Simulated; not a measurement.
# Ge2Dy2Ti2, PBE: a self-consistent calculation at fixed positions

Program: an electronic-structure code (development build), plane waves with its own PAW datasets. The cell is a known structure type with other elements put in, then strained and with its atoms displaced. It was generated, and needn't be a real material.

## Input

Lengths are in Å, energies in eV and positions fractional. Keys for the starting density, mixing and convergence are left out.

```yaml
crystal:
  lattice:
    - [4.112464, -0.032236, 0.040492]
    - [-0.032236, 4.290678, -0.012146]
    - [0.076545, -0.02296, 7.893507]
  atoms:
    - { symbol: Ge, position: [0.256629, 0.23607, 0.207771] }
    - { symbol: Ge, position: [0.740069, 0.76284, 0.732421] }
    - { symbol: Dy, position: [0.167096, 0.261234, 0.672915] }
    - { symbol: Dy, position: [0.725574, 0.749133, 0.362537] }
    - { symbol: Ti, position: [0.783433, 0.169826, 0.014567] }
    - { symbol: Ti, position: [0.260751, 0.718793, 0.996032] }
kpoints:
  mp_grid: { grid: [5, 4, 3], shift: [0.0, 0.5, 0.0] }
magnetization:
  spin_polarized: false
scf:
  occupations: { method: fermi_dirac }
  lower_state_search: "off"
hamiltonian:
  pseudopotentials: { kind: paw }
  xc: pbe
basis:
  ecutwfc: 420
```

## Result

- Free energy: -34795.6535 eV per cell, -5799.2756 eV per atom (its zero depends on the PAW datasets)
- Energy extrapolated to zero smearing: -34794.8116 eV per cell
- Valence electrons: 92
- k-points at the start of the run: 30
- Spin: not polarised

Electrons near each atom are the smooth valence density's integral over a sphere (radii in Å: Ge 1.40, Dy 1.40, Ti 1.40). The spheres may overlap, only waves up to 11 Å⁻¹ are summed, and the values aren't ionic charges.

| Atom | Electrons |
|---|---|
| Ge 1 | 13.13 |
| Ge 2 | 13.08 |
| Dy 3 | 17.92 |
| Dy 4 | 17.86 |
| Ti 5 | 10.86 |
| Ti 6 | 10.77 |

Long-wave Fourier components of the smooth valence density, as its integral over the cell times exp(-iG·r), in electrons:

| h k l | d, Å | Re | Im |
|---|---|---|---|
| 0 0 1 | 7.892 | 3.53 | 1.96 |
| 0 1 0 | 4.290 | 3.45 | 1.04 |
| 1 0 0 | 4.112 | 5.38 | 1.72 |
| 0 0 2 | 3.946 | -14.0 | -6.94 |
| 0 1 -1 | 3.778 | 1.43 | -4.53 |
| 0 1 1 | 3.761 | 4.85 | -7.13 |
| 1 0 1 | 3.676 | 0.96 | -0.02 |
| 1 0 -1 | 3.618 | -2.39 | -15.2 |
| 1 -1 0 | 2.991 | 29.9 | 15.6 |
| 1 1 0 | 2.946 | -28.9 | -4.69 |
| 0 1 -2 | 2.912 | 27.6 | 5.46 |
| 0 1 2 | 2.896 | -25.4 | 4.28 |
| 1 0 2 | 2.875 | -23.1 | -4.06 |
| 1 0 -2 | 2.820 | 20.2 | 9.60 |

This state isn't known to be the ground state.
